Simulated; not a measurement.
# Cd2Hg2O4, BLYP: a self-consistent calculation at fixed positions

Program: an electronic-structure code (development build), plane waves with its own PAW datasets. The cell is strained, with displaced atoms. It was generated, and needn't be a real material.

## Input

Lengths are in Å, energies in eV and positions fractional. Keys for the starting density, mixing and convergence are left out.

```yaml
crystal:
  lattice:
    - [3.0267, 5.272662, -0.043425]
    - [3.034544, -1.762048, 0.013405]
    - [-2.896944, -1.707098, -5.885905]
  atoms:
    - { symbol: Cd, position: [0.007252, 0.998063, 0.005288] }
    - { symbol: Cd, position: [0.497392, 0.499758, 0.999655] }
    - { symbol: Hg, position: [0.499447, 0.996396, 0.499812] }
    - { symbol: Hg, position: [0.994515, 0.500666, 0.498328] }
    - { symbol: O, position: [0.27368, 0.607728, 0.204578] }
    - { symbol: O, position: [0.772118, 0.115634, 0.205619] }
    - { symbol: O, position: [0.226351, 0.902428, 0.789078] }
    - { symbol: O, position: [0.721677, 0.401219, 0.792958] }
kpoints:
  mp_grid: { grid: [4, 5, 3], shift: [0.0, 0.0, 0.0] }
magnetization:
  spin_polarized: false
scf:
  occupations: { method: fermi_dirac }
  lower_state_search: "off"
hamiltonian:
  pseudopotentials: { kind: paw }
  xc: blyp
basis:
  ecutwfc: 420
```

## Result

- Free energy: -46494.8096 eV per cell, -5811.8512 eV per atom (its zero depends on the PAW datasets)
- Energy extrapolated to zero smearing: -46494.8085 eV per cell
- Valence electrons: 104
- k-points at the start of the run: 31
- Spin: not polarised

Electrons near each atom are the smooth valence density's integral over a sphere (radii in Å: Cd 1.40, Hg 1.40, O 0.95). The spheres may overlap, only waves up to 11 Å⁻¹ are summed, and the values aren't ionic charges.

| Atom | Electrons |
|---|---|
| Cd 1 | 18.62 |
| Cd 2 | 18.64 |
| Hg 3 | 18.72 |
| Hg 4 | 18.74 |
| O 5 | 5.61 |
| O 6 | 5.61 |
| O 7 | 5.60 |
| O 8 | 5.59 |

Long-wave Fourier components of the smooth valence density, as its integral over the cell times exp(-iG·r), in electrons:

| h k l | d, Å | Re | Im |
|---|---|---|---|
| 0 0 1 | 5.900 | 6.69 | -0.66 |
| 1 0 0 | 5.460 | -0.24 | -0.56 |
| 1 0 -1 | 5.348 | -0.16 | -0.63 |
| 0 1 0 | 3.374 | -0.14 | 0.31 |
| 0 1 -1 | 3.353 | 0.00 | -0.12 |
| 1 0 1 | 3.341 | -0.03 | -1.95 |
| 1 0 -2 | 3.264 | 0.36 | 0.45 |
| 1 -1 0 | 3.046 | -6.76 | -1.28 |
| 2 0 -1 | 3.039 | -7.85 | -1.25 |
| 1 1 -1 | 3.032 | 43.7 | 1.14 |
| 0 0 2 | 2.950 | 35.9 | -0.92 |
| 2 0 0 | 2.730 | 32.1 | -0.17 |
| 1 1 0 | 2.722 | 14.4 | -1.25 |
| 1 -1 1 | 2.709 | 59.5 | 0.20 |

This state isn't known to be the ground state.
